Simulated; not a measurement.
# Mn2Br6Cs2, PBE: a self-consistent calculation at fixed positions

Program: an electronic-structure code (development build), plane waves with its own PAW datasets. The cell is disordered. It was generated, and needn't be a real material.

## Input

Lengths are in Å, energies in eV and positions fractional. Keys for the starting density, mixing and convergence are left out.

```yaml
crystal:
  lattice:
    - [6.753616, 0.256333, 0.183677]
    - [-0.805672, 7.867354, 0.742371]
    - [0.116384, 0.015953, 6.364514]
  atoms:
    - { symbol: Mn, position: [0.827991, 0.527753, 0.531984] }
    - { symbol: Mn, position: [0.241443, 0.220703, 0.747624] }
    - { symbol: Br, position: [0.48133, 0.707806, 0.418765] }
    - { symbol: Br, position: [0.117392, 0.328317, 0.33275] }
    - { symbol: Br, position: [0.938927, 0.981575, 0.620841] }
    - { symbol: Br, position: [0.655579, 0.887785, 0.948491] }
    - { symbol: Br, position: [0.543798, 0.033774, 0.542999] }
    - { symbol: Br, position: [0.223837, 0.035491, 0.165238] }
    - { symbol: Cs, position: [0.660357, 0.317471, 0.073807] }
    - { symbol: Cs, position: [0.191604, 0.65612, 0.908436] }
kpoints:
  mp_grid: { grid: [3, 3, 3], shift: [0.0, 0.5, 0.0] }
magnetization:
  spin_polarized: false
scf:
  occupations: { method: fermi_dirac }
  lower_state_search: "off"
hamiltonian:
  pseudopotentials: { kind: paw }
  xc: pbe
basis:
  ecutwfc: 420
```

## Result

- Free energy: -35833.4425 eV per cell, -3583.3442 eV per atom (its zero depends on the PAW datasets)
- Energy extrapolated to zero smearing: -35832.9294 eV per cell
- Valence electrons: 90
- k-points at the start of the run: 14
- Spin: not polarised

Electrons near each atom are the smooth valence density's integral over a sphere (radii in Å: Mn 1.40, Br 1.40, Cs 1.40). The spheres may overlap, only waves up to 11 Å⁻¹ are summed, and the values aren't ionic charges.

| Atom | Electrons |
|---|---|
| Mn 1 | 13.73 |
| Mn 2 | 13.73 |
| Br 3 | 5.98 |
| Br 4 | 6.01 |
| Br 5 | 5.97 |
| Br 6 | 6.00 |
| Br 7 | 5.99 |
| Br 8 | 6.00 |
| Cs 9 | 6.68 |
| Cs 10 | 6.69 |

Long-wave Fourier components of the smooth valence density, as the integral over the cell of the density times exp(-iG·r), in electrons:

| h k l | d, Å | Re | Im |
|---|---|---|---|
| 0 1 0 | 7.891 | 0.14 | -9.28 |
| 1 0 0 | 6.739 | 1.85 | -3.99 |
| 0 0 1 | 6.329 | -11.0 | 11.3 |
| 1 -1 0 | 5.300 | 4.11 | -5.27 |
| 0 1 1 | 5.189 | 11.2 | 2.32 |
| 1 1 0 | 4.966 | -19.4 | -12.9 |
| 1 0 1 | 4.737 | -0.23 | -6.05 |
| 0 1 -1 | 4.718 | 4.15 | -4.95 |
| 1 0 -1 | 4.499 | -10.2 | -13.4 |
| 1 -1 -1 | 4.114 | -3.02 | -5.32 |
| 1 1 1 | 4.110 | 4.92 | 2.36 |
| 1 -1 1 | 4.015 | 0.31 | 12.6 |
| 0 2 0 | 3.945 | 1.82 | -6.27 |
| 1 1 -1 | 3.731 | 16.0 | 22.4 |

This state isn't known to be the ground state. Spin polarisation was switched off, and a magnetic state may lie much lower.
